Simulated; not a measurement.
# Hg2P2O8Li2Pd, r2SCAN: a self-consistent calculation at fixed positions

Program: an electronic-structure code (development build), plane waves with its own PAW datasets. The cell is a crystal's, with a point defect. It was generated, and needn't be a real material.

## Input

Lengths are in Å, energies in eV and positions fractional. Keys for the starting density, mixing and convergence are left out.

```yaml
crystal:
  lattice:
    - [4.300896, 0.059225, 0.058874]
    - [0.059225, 4.801918, 0.009098]
    - [0.103166, 0.015943, 8.171387]
  atoms:
    - { symbol: Hg, position: [0.496189, 0.007512, 0.166037] }
    - { symbol: Hg, position: [0.999595, 0.500953, 0.835851] }
    - { symbol: P, position: [0.998054, 0.496337, 0.260449] }
    - { symbol: P, position: [0.502528, 0.995273, 0.739338] }
    - { symbol: O, position: [0.186562, 0.31604, 0.140558] }
    - { symbol: O, position: [0.318085, 0.814514, 0.86057] }
    - { symbol: O, position: [0.814853, 0.676331, 0.136282] }
    - { symbol: O, position: [0.688918, 0.186097, 0.860259] }
    - { symbol: O, position: [0.194482, 0.699877, 0.367368] }
    - { symbol: O, position: [0.698661, 0.799456, 0.631312] }
    - { symbol: O, position: [0.812734, 0.301886, 0.367565] }
    - { symbol: O, position: [0.297342, 0.196505, 0.630369] }
    - { symbol: Li, position: [0.495813, 0.497741, 0.500244] }
    - { symbol: Li, position: [0.001198, 0.002585, 0.496307] }
    - { symbol: Pd, position: [0.448975, 0.525643, 0.023643] }
kpoints:
  mp_grid: { grid: [4, 4, 3], shift: [0.0, 0.5, 0.0] }
magnetization:
  spin_polarized: false
scf:
  occupations: { method: gaussian, width: 0.1344 }
  lower_state_search: "off"
hamiltonian:
  pseudopotentials: { kind: paw }
  xc: r2scan
basis:
  ecutwfc: 500
```

## Result

- Free energy: -41118.3633 eV per cell, -2741.2242 eV per atom (its zero depends on the PAW datasets)
- Energy extrapolated to zero smearing: -41118.3615 eV per cell
- Valence electrons: 122
- k-points at the start of the run: 24
- Spin: not polarised

Electrons near each atom are the smooth valence density's integral over a sphere (radii in Å: Hg 1.40, P 1.39, O 0.95, Li 1.40, Pd 1.40). The spheres may overlap, only waves up to 11 Å⁻¹ are summed, and the values aren't ionic charges.

| Atom | Electrons |
|---|---|
| Hg 1 | 18.78 |
| Hg 2 | 18.79 |
| P 3 | 9.86 |
| P 4 | 9.47 |
| O 5 | 6.18 |
| O 6 | 6.02 |
| O 7 | 6.01 |
| O 8 | 5.90 |
| O 9 | 5.88 |
| O 10 | 5.95 |
| O 11 | 5.96 |
| O 12 | 5.88 |
| Li 13 | 3.53 |
| Li 14 | 3.64 |
| Pd 15 | 18.41 |

Long-wave Fourier components of the smooth valence density, as its integral over the cell times exp(-iG·r), in electrons:

| h k l | d, Å | Re | Im |
|---|---|---|---|
| 0 0 1 | 8.169 | 28.7 | -2.64 |
| 0 1 0 | 4.801 | -15.1 | 1.65 |
| 1 0 0 | 4.299 | -13.0 | -4.99 |
| 0 1 1 | 4.145 | -14.9 | -5.72 |
| 0 1 -1 | 4.133 | -13.7 | 9.73 |
| 0 0 2 | 4.085 | -7.17 | -3.85 |
| 1 0 1 | 3.846 | -14.2 | 7.26 |
| 1 0 -1 | 3.764 | -11.7 | -15.4 |
| 1 1 0 | 3.245 | -18.9 | 1.54 |
| 1 -1 0 | 3.162 | -19.7 | 4.92 |
| 0 1 2 | 3.116 | -11.5 | -15.7 |
| 0 1 -2 | 3.106 | -11.6 | 20.0 |
| 1 1 1 | 3.039 | -4.70 | 0.04 |
| 1 0 2 | 3.001 | -11.7 | 21.4 |

This state isn't known to be the ground state.
